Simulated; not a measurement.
# PBr4, a composed functional: a self-consistent calculation at fixed positions

Program: an electronic-structure code (development build), plane waves with its own PAW datasets. The system is an isolated atom, molecule or cluster in a periodic box.

## Input

Lengths are in Å, energies in eV and positions fractional. Keys for the starting density, mixing and convergence are left out.

```yaml
crystal:
  lattice:
    - [9.919942, 0.0, 0.0]
    - [0.0, 9.919942, 0.0]
    - [0.0, 0.0, 9.919942]
  atoms:
    - { symbol: P, position: [0.5, 0.5, 0.5] }
    - { symbol: Br, position: [0.621769455, 0.621769455, 0.621769455] }
    - { symbol: Br, position: [0.621769455, 0.378230545, 0.378230545] }
    - { symbol: Br, position: [0.378230545, 0.621769455, 0.378230545] }
    - { symbol: Br, position: [0.378230545, 0.378230545, 0.621769455] }
kpoints:
  mp_grid: { grid: [1, 1, 1], shift: [0, 0, 0] }
magnetization:
  spin_polarized: false
scf:
  occupations: { method: fermi_dirac }
hamiltonian:
  pseudopotentials: { kind: paw }
  xc:
    exchange: pbe
    correlation: pbe
    exx: { coeff: 0.273, omega: 0.111 }
basis:
  ecutwfc: 420
```

## Result

- Free energy: -11896.7464 eV per cell, -2379.3493 eV per atom (its zero depends on the PAW datasets)
- Valence electrons: 33
- k-points at the start of the run: 1
- Spin: not polarised

Electrons near each atom are the smooth valence density's integral over a sphere (radii in Å: P 1.39, Br 1.40). The spheres may overlap, only waves up to 11 Å⁻¹ are summed, and the values aren't ionic charges.

| Atom | Electrons |
|---|---|
| P 1 | 5.61 |
| Br 2 | 6.26 |
| Br 3 | 6.26 |
| Br 4 | 6.26 |
| Br 5 | 6.26 |

Long-wave Fourier components of the smooth valence density, as its integral over the cell times exp(-iG·r), in electrons:

| h k l | d, Å | Re | Im |
|---|---|---|---|
| 0 0 1 | 9.920 | -23.0 | 0.00 |
| 0 1 0 | 9.920 | -23.0 | 0.00 |
| 1 0 0 | 9.920 | -23.0 | 0.00 |
| 0 1 1 | 7.014 | 16.3 | 0.00 |
| 0 1 -1 | 7.014 | 16.3 | 0.00 |
| 1 0 1 | 7.014 | 16.3 | 0.00 |
| 1 0 -1 | 7.014 | 16.3 | 0.00 |
| 1 1 0 | 7.014 | 16.3 | 0.00 |
| 1 -1 0 | 7.014 | 16.3 | 0.00 |
| 1 1 1 | 5.727 | -11.7 | -7.18 |
| 1 1 -1 | 5.727 | -11.7 | 7.18 |
| 1 -1 1 | 5.727 | -11.7 | 7.18 |
| 1 -1 -1 | 5.727 | -11.7 | -7.18 |
| 0 0 2 | 4.960 | 4.12 | 0.00 |

This state isn't known to be the ground state.
